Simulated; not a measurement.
# Cr2F6, r2SCAN +U: a self-consistent calculation at fixed positions

Program: an electronic-structure code (development build), plane waves with its own PAW datasets. The cell matches entry 2102659 of the Crystallography Open Database, at 0.981 times its volume per atom.

## Input

Lengths are in Å, energies in eV and positions fractional. Keys for the starting density, mixing and convergence are left out.

```yaml
crystal:
  lattice:
    - [2.29839776, 1.32698503, 4.35949893]
    - [-2.29839776, 1.32698503, 4.35949893]
    - [0.0, -2.65396012, 4.35949893]
  atoms:
    - { symbol: Cr, position: [0.0, 0.0, 0.0], spin: 3.0 }
    - { symbol: Cr, position: [0.5, 0.5, 0.5], spin: -3.0 }
    - { symbol: F, position: [0.909, 0.591, 0.25] }
    - { symbol: F, position: [0.25, 0.909, 0.591] }
    - { symbol: F, position: [0.591, 0.25, 0.909] }
    - { symbol: F, position: [0.091, 0.409, 0.75] }
    - { symbol: F, position: [0.75, 0.091, 0.409] }
    - { symbol: F, position: [0.409, 0.75, 0.091] }
kpoints:
  mp_grid: { grid: [5, 5, 5], shift: [0.0, 0.0, 0.0] }
magnetization:
  spin_polarized: true
scf:
  occupations: { method: fermi_dirac }
hamiltonian:
  pseudopotentials: { kind: paw }
  xc: r2scan
  hubbard:
    projectors: all-electron-ortho-atomic
    sites: [{ species: Cr, l: d, u_eff: 2.44 }]
basis:
  ecutwfc: 500
```

## Result

- Free energy: -11628.5218 eV per cell, -1453.5652 eV per atom (its zero depends on the PAW datasets)
- Energy extrapolated to zero smearing: -11628.5218 eV per cell
- Valence electrons: 70
- k-points at the start of the run: 23
- Spin: collinear
- Total spin moment of the cell: about 0.0 μB

Electrons near each atom are the smooth valence density's integral over a sphere (radii in Å: Cr 1.40, F 0.96). The spheres may overlap, only waves up to 11 Å⁻¹ are summed, and the values aren't ionic charges. The spin moments are the program's own, from other spheres that don't overlap.

| Atom | Electrons | Spin moment, μB |
|---|---|---|
| Cr 1 | 14.69 | 2.35 |
| Cr 2 | 14.69 | -2.35 |
| F 3 | 6.84 | 0.00 |
| F 4 | 6.84 | 0.00 |
| F 5 | 6.84 | 0.00 |
| F 6 | 6.84 | 0.00 |
| F 7 | 6.84 | 0.00 |
| F 8 | 6.84 | 0.00 |

Long-wave Fourier components of the smooth valence density, as its integral over the cell times exp(-iG·r), in electrons:

| h k l | d, Å | Re | Im |
|---|---|---|---|
| 1 1 0 | 3.400 | 20.6 | 0.00 |
| 0 1 1 | 3.400 | 20.6 | 0.00 |
| 1 0 1 | 3.400 | 20.6 | 0.00 |
| 1 1 2 | 2.527 | 15.5 | 0.00 |
| 1 2 1 | 2.527 | 15.5 | 0.00 |
| 2 1 1 | 2.527 | 15.5 | 0.00 |
| 0 1 -1 | 2.298 | 1.44 | 0.00 |
| 1 0 -1 | 2.298 | 1.44 | 0.00 |
| 1 -1 0 | 2.298 | 1.44 | 0.00 |
| 2 2 2 | 2.180 | -11.8 | 0.00 |
| 0 1 2 | 2.033 | 21.2 | 0.00 |
| 0 2 1 | 2.033 | -21.2 | 0.00 |
| 1 0 2 | 2.033 | -21.2 | 0.00 |
| 1 2 0 | 2.033 | 21.2 | 0.00 |

This state isn't known to be the ground state.
